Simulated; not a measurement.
# PbF2Br2, B3LYP: a self-consistent calculation at fixed positions

Program: an electronic-structure code (development build), plane waves with its own PAW datasets. The cell is a crystal's, with a point defect. It was generated, and needn't be a real material.

## Input

Lengths are in Å, energies in eV and positions fractional. Keys for the starting density, mixing and convergence are left out.

```yaml
crystal:
  lattice:
    - [4.313831, 0.019187, -0.044774]
    - [0.019187, 4.288612, -0.011791]
    - [-0.0813, -0.02141, 7.850809]
  atoms:
    - { symbol: Pb, position: [0.491977, 0.023561, 0.808087] }
    - { symbol: F, position: [0.973635, 0.023512, 0.023457] }
    - { symbol: F, position: [0.426425, 0.543119, 0.970767] }
    - { symbol: Br, position: [0.988646, 0.490512, 0.632178] }
    - { symbol: Br, position: [0.47643, 0.039126, 0.372861] }
kpoints:
  mp_grid: { grid: [3, 3, 1], shift: [0, 0, 0] }
magnetization:
  spin_polarized: false
scf:
  occupations: { method: fermi_dirac }
hamiltonian:
  pseudopotentials: { kind: paw }
  xc: b3lyp
basis:
  ecutwfc: 420
```

## Result

The hybrid ran on the mesh above. Its free energy and density were then corrected to a 4×4×3 mesh, by adding the change that a BLYP run showed between the two meshes.

- Free energy: -19128.3583 eV per cell, -3825.6717 eV per atom (its zero depends on the PAW datasets)
- Valence electrons: 42
- k-points at the start of the run: 5
- Spin: not polarised

Electrons near each atom are the smooth valence density's integral over a sphere (radii in Å: Pb 1.40, F 0.96, Br 1.40). The spheres may overlap, only waves up to 11 Å⁻¹ are summed, and the values aren't ionic charges.

| Atom | Electrons |
|---|---|
| Pb 1 | 11.60 |
| F 2 | 6.56 |
| F 3 | 6.61 |
| Br 4 | 5.88 |
| Br 5 | 5.67 |

Long-wave Fourier components of the smooth valence density, as its integral over the cell times exp(-iG·r), in electrons:

| h k l | d, Å | Re | Im |
|---|---|---|---|
| 0 0 1 | 7.849 | 9.63 | 11.8 |
| 1 0 0 | 4.313 | -8.96 | -2.58 |
| 0 1 0 | 4.288 | 9.45 | -2.02 |
| 0 0 2 | 3.925 | 4.37 | 6.35 |
| 1 0 -1 | 3.813 | -2.95 | 3.09 |
| 0 1 -1 | 3.772 | 2.91 | 0.26 |
| 0 1 1 | 3.755 | 3.49 | 1.84 |
| 1 0 1 | 3.747 | -1.95 | -6.26 |
| 1 1 0 | 3.055 | -2.16 | 1.79 |
| 1 -1 0 | 3.028 | -3.29 | 2.88 |
| 1 0 -2 | 2.933 | 3.87 | 12.2 |
| 0 1 -2 | 2.903 | -5.27 | -4.87 |
| 0 1 2 | 2.888 | -4.42 | 7.95 |
| 1 0 2 | 2.873 | 7.66 | -14.3 |

This state isn't known to be the ground state.
